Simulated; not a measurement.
# HfPt, a composed functional: a self-consistent calculation at fixed positions

Program: an electronic-structure code (development build), plane waves with its own PAW datasets. The cell matches entry 1522741 of the Crystallography Open Database, at 1.049 times its volume per atom.

## Input

Lengths are in Å, energies in eV and positions fractional. Keys for the starting density, mixing and convergence are left out.

```yaml
crystal:
  lattice:
    - [3.28145504, 0.0, 0.0]
    - [0.0, 3.28145504, 0.0]
    - [0.0, 0.0, 3.28145504]
  atoms:
    - { symbol: Hf, position: [0.0, 0.0, 0.0] }
    - { symbol: Pt, position: [0.5, 0.5, 0.5] }
kpoints:
  mp_grid: { grid: [6, 6, 6], shift: [0.5, 0.5, 0.5] }
magnetization:
  spin_polarized: false
scf:
  occupations: { method: fermi_dirac }
  lower_state_search: "off"
hamiltonian:
  pseudopotentials: { kind: paw }
  xc: { exchange: { rpbe: 0.42, slater: 0.58 }, correlation: pbe }
basis:
  ecutwfc: 420
```

## Result

- Free energy: -27852.7977 eV per cell, -13926.3989 eV per atom (its zero depends on the PAW datasets)
- Energy extrapolated to zero smearing: -27852.7808 eV per cell
- Valence electrons: 44
- k-points at the start of the run: 10
- Spin: not polarised

Electrons near each atom are the smooth valence density's integral over a sphere (radii in Å: Hf 1.40, Pt 1.40). The spheres may overlap, only waves up to 11 Å⁻¹ are summed, and the values aren't ionic charges.

| Atom | Electrons |
|---|---|
| Hf 1 | 24.04 |
| Pt 2 | 17.15 |

Long-wave Fourier components of the smooth valence density, as its integral over the cell times exp(-iG·r), in electrons:

| h k l | d, Å | Re | Im |
|---|---|---|---|
| 0 0 1 | 3.281 | 6.61 | 0.00 |
| 0 1 0 | 3.281 | 6.61 | 0.00 |
| 1 0 0 | 3.281 | 6.61 | 0.00 |
| 0 1 1 | 2.320 | 22.2 | 0.00 |
| 0 1 -1 | 2.320 | 22.2 | 0.00 |
| 1 0 1 | 2.320 | 22.2 | 0.00 |
| 1 0 -1 | 2.320 | 22.2 | 0.00 |
| 1 1 0 | 2.320 | 22.2 | 0.00 |
| 1 -1 0 | 2.320 | 22.2 | 0.00 |
| 1 1 1 | 1.895 | 5.71 | 0.00 |
| 1 1 -1 | 1.895 | 5.71 | 0.00 |
| 1 -1 1 | 1.895 | 5.71 | 0.00 |
| 1 -1 -1 | 1.895 | 5.71 | 0.00 |
| 0 0 2 | 1.641 | 13.4 | 0.00 |

This state isn't known to be the ground state.
